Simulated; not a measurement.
# O2ErRb, a composed functional: a self-consistent calculation at fixed positions

Program: an electronic-structure code (development build), plane waves with its own PAW datasets. The cell matches entry 1528050 of the Crystallography Open Database, at 1.046 times its volume per atom.

## Input

Lengths are in Å, energies in eV and positions fractional. Keys for the starting density, mixing and convergence are left out.

```yaml
crystal:
  lattice:
    - [1.75094496, 1.01090934, 6.56393232]
    - [-1.75094496, 1.01090934, 6.56393232]
    - [0.0, -2.02181868, 6.56393232]
  atoms:
    - { symbol: O, position: [0.223, 0.223, 0.223] }
    - { symbol: O, position: [0.777, 0.777, 0.777] }
    - { symbol: Er, position: [0.5, 0.5, 0.5] }
    - { symbol: Rb, position: [0.0, 0.0, 0.0] }
kpoints:
  mp_grid: { grid: [6, 6, 6], shift: [0.0, 0.0, 0.0] }
magnetization:
  spin_polarized: false
scf:
  occupations: { method: fermi_dirac, width: 0.0721 }
  lower_state_search: "off"
hamiltonian:
  pseudopotentials: { kind: paw }
  xc: { exchange: pbe, correlation: vwn5 }
basis:
  ecutwfc: 420
```

## Result

- Free energy: -16631.3245 eV per cell, -4157.8311 eV per atom (its zero depends on the PAW datasets)
- Energy extrapolated to zero smearing: -16631.1716 eV per cell
- Valence electrons: 43
- k-points at the start of the run: 32
- Spin: not polarised

Electrons near each atom are the smooth valence density's integral over a sphere (radii in Å: O 0.95, Er 1.40, Rb 1.40). The spheres may overlap, only waves up to 11 Å⁻¹ are summed, and the values aren't ionic charges.

| Atom | Electrons |
|---|---|
| O 1 | 5.68 |
| O 2 | 5.68 |
| Er 3 | 20.11 |
| Rb 4 | 7.52 |

Long-wave Fourier components of the smooth valence density, as its integral over the cell times exp(-iG·r), in electrons:

| h k l | d, Å | Re | Im |
|---|---|---|---|
| 1 1 1 | 6.564 | -18.0 | 0.00 |
| 2 2 2 | 3.282 | 14.8 | 0.00 |
| 0 1 0 | 2.997 | -8.75 | 0.00 |
| 0 0 1 | 2.997 | -8.75 | 0.00 |
| 1 0 0 | 2.997 | -8.75 | 0.00 |
| 0 1 1 | 2.898 | 9.70 | 0.00 |
| 1 0 1 | 2.898 | 9.70 | 0.00 |
| 1 1 0 | 2.898 | 9.70 | 0.00 |
| 1 2 1 | 2.582 | 22.9 | 0.00 |
| 1 1 2 | 2.582 | 22.9 | 0.00 |
| 2 1 1 | 2.582 | 22.9 | 0.00 |
| 1 2 2 | 2.403 | -3.71 | 0.00 |
| 2 1 2 | 2.403 | -3.71 | 0.00 |
| 2 2 1 | 2.403 | -3.71 | 0.00 |

This state isn't known to be the ground state.
